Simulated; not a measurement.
# Ag2, a composed functional: a self-consistent calculation at fixed positions

Program: an electronic-structure code (development build), plane waves with its own PAW datasets. The system is an isolated atom, molecule or cluster in a periodic box.

## Input

Lengths are in Å, energies in eV and positions fractional. Keys for the starting density, mixing and convergence are left out.

```yaml
crystal:
  lattice:
    - [9.928285, 0.0, 0.0]
    - [0.0, 9.473413, 0.0]
    - [0.0, 0.0, 11.810704]
  atoms:
    - { symbol: Ag, position: [0.341313, 0.949186, 0.771905] }
    - { symbol: Ag, position: [0.48171, 0.944293, 0.976111] }
kpoints:
  mp_grid: { grid: [1, 1, 1], shift: [0.0, 0.0, 0.0] }
magnetization:
  spin_polarized: false
scf:
  occupations: { method: fermi_dirac }
  lower_state_search: "off"
hamiltonian:
  pseudopotentials: { kind: paw }
  xc: { exchange: r2scan, correlation: pbe }
basis:
  ecutwfc: 500
```

## Result

- Free energy: -15202.5879 eV per cell, -7601.2940 eV per atom (its zero depends on the PAW datasets)
- Energy extrapolated to zero smearing: -15202.5879 eV per cell
- Valence electrons: 38
- k-points at the start of the run: 1
- Spin: not polarised

Electrons near each atom are the smooth valence density's integral over a sphere (radii in Å: Ag 1.40). The spheres may overlap, only waves up to 11 Å⁻¹ are summed, and the values aren't ionic charges.

| Atom | Electrons |
|---|---|
| Ag 1 | 17.86 |
| Ag 2 | 17.86 |

Long-wave Fourier components of the smooth valence density, as its integral over the cell times exp(-iG·r), in electrons:

| h k l | d, Å | Re | Im |
|---|---|---|---|
| 0 0 1 | 11.811 | 20.9 | 21.1 |
| 1 0 0 | 9.928 | -28.0 | -17.4 |
| 0 1 0 | 9.473 | 34.2 | 11.9 |
| 1 0 1 | 7.600 | -3.74 | -16.5 |
| 1 0 -1 | 7.600 | -33.7 | 8.09 |
| 0 1 1 | 7.390 | 12.3 | 25.9 |
| 0 1 -1 | 7.390 | 25.1 | -12.4 |
| 1 1 0 | 6.854 | -20.0 | -24.7 |
| 1 -1 0 | 6.854 | -30.5 | -6.87 |
| 1 1 1 | 5.928 | 1.84 | -16.5 |
| 1 1 -1 | 5.928 | -32.9 | -3.27 |
| 1 -1 1 | 5.928 | -8.30 | -13.3 |
| 1 -1 -1 | 5.928 | -28.0 | 18.0 |
| 0 0 2 | 5.905 | -0.12 | 9.93 |

This state isn't known to be the ground state.
